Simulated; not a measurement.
# NaBiCs2Br6, PBE with spin-orbit coupling: a self-consistent calculation at fixed positions

Program: an electronic-structure code (development build), plane waves with its own PAW datasets. The cell is a known structure type with other elements put in, at an estimated volume. It was generated, and needn't be a real material.

## Input

Lengths are in Å, energies in eV and positions fractional. Keys for the starting density, mixing and convergence are left out.

```yaml
crystal:
  lattice:
    - [0.0, 5.583946, 5.583946]
    - [5.583946, 0.0, 5.583946]
    - [5.583946, 5.583946, 0.0]
  atoms:
    - { symbol: Na, position: [0.0, 0.0, 0.0] }
    - { symbol: Bi, position: [0.5, 0.5, 0.5] }
    - { symbol: Cs, position: [0.25, 0.25, 0.25] }
    - { symbol: Cs, position: [0.75, 0.75, 0.75] }
    - { symbol: Br, position: [0.7477, 0.2523, 0.2523] }
    - { symbol: Br, position: [0.2523, 0.7477, 0.2523] }
    - { symbol: Br, position: [0.2523, 0.7477, 0.7477] }
    - { symbol: Br, position: [0.7477, 0.2523, 0.7477] }
    - { symbol: Br, position: [0.2523, 0.2523, 0.7477] }
    - { symbol: Br, position: [0.7477, 0.7477, 0.2523] }
kpoints:
  mp_grid: { grid: [3, 3, 3], shift: [0.0, 0.0, 0.0] }
magnetization:
  noncollinear: true
  spin_orbit: true
scf:
  occupations: { method: fermi_dirac }
hamiltonian:
  pseudopotentials: { kind: paw_fr }
  xc: pbe
basis:
  ecutwfc: 420
```

## Result

- Free energy: -41989.2323 eV per cell, -4198.9232 eV per atom (its zero depends on the PAW datasets)
- Energy extrapolated to zero smearing: -41989.2323 eV per cell
- Valence electrons: 84
- k-points at the start of the run: 4
- Spin: spinor wavefunctions, with every site's spin moment under 0.01 μB

Electrons near each atom are the smooth valence density's integral over a sphere (radii in Å: Na 1.40, Bi 1.40, Cs 1.40, Br 1.40). The spheres may overlap, only waves up to 11 Å⁻¹ are summed, and the values aren't ionic charges.

| Atom | Electrons |
|---|---|
| Na 1 | 8.33 |
| Bi 2 | 12.72 |
| Cs 3 | 6.67 |
| Cs 4 | 6.67 |
| Br 5 | 6.11 |
| Br 6 | 6.11 |
| Br 7 | 6.11 |
| Br 8 | 6.11 |
| Br 9 | 6.11 |
| Br 10 | 6.11 |

Long-wave Fourier components of the smooth valence density, as its integral over the cell times exp(-iG·r), in electrons:

| h k l | d, Å | Re | Im |
|---|---|---|---|
| 0 0 1 | 6.448 | -4.93 | 0.00 |
| 0 1 0 | 6.448 | -4.93 | 0.00 |
| 1 0 0 | 6.448 | -4.93 | 0.00 |
| 1 1 1 | 6.448 | -4.93 | 0.00 |
| 0 1 1 | 5.584 | 18.3 | 0.00 |
| 1 0 1 | 5.584 | 18.3 | 0.00 |
| 1 1 0 | 5.584 | 18.3 | 0.00 |
| 0 1 -1 | 3.948 | 17.8 | 0.00 |
| 1 0 -1 | 3.948 | 17.8 | 0.00 |
| 1 1 2 | 3.948 | 17.8 | 0.00 |
| 1 2 1 | 3.948 | 17.8 | 0.00 |
| 1 -1 0 | 3.948 | 17.8 | 0.00 |
| 2 1 1 | 3.948 | 17.8 | 0.00 |
| 1 1 -1 | 3.367 | -1.72 | 0.00 |

This state isn't known to be the ground state.
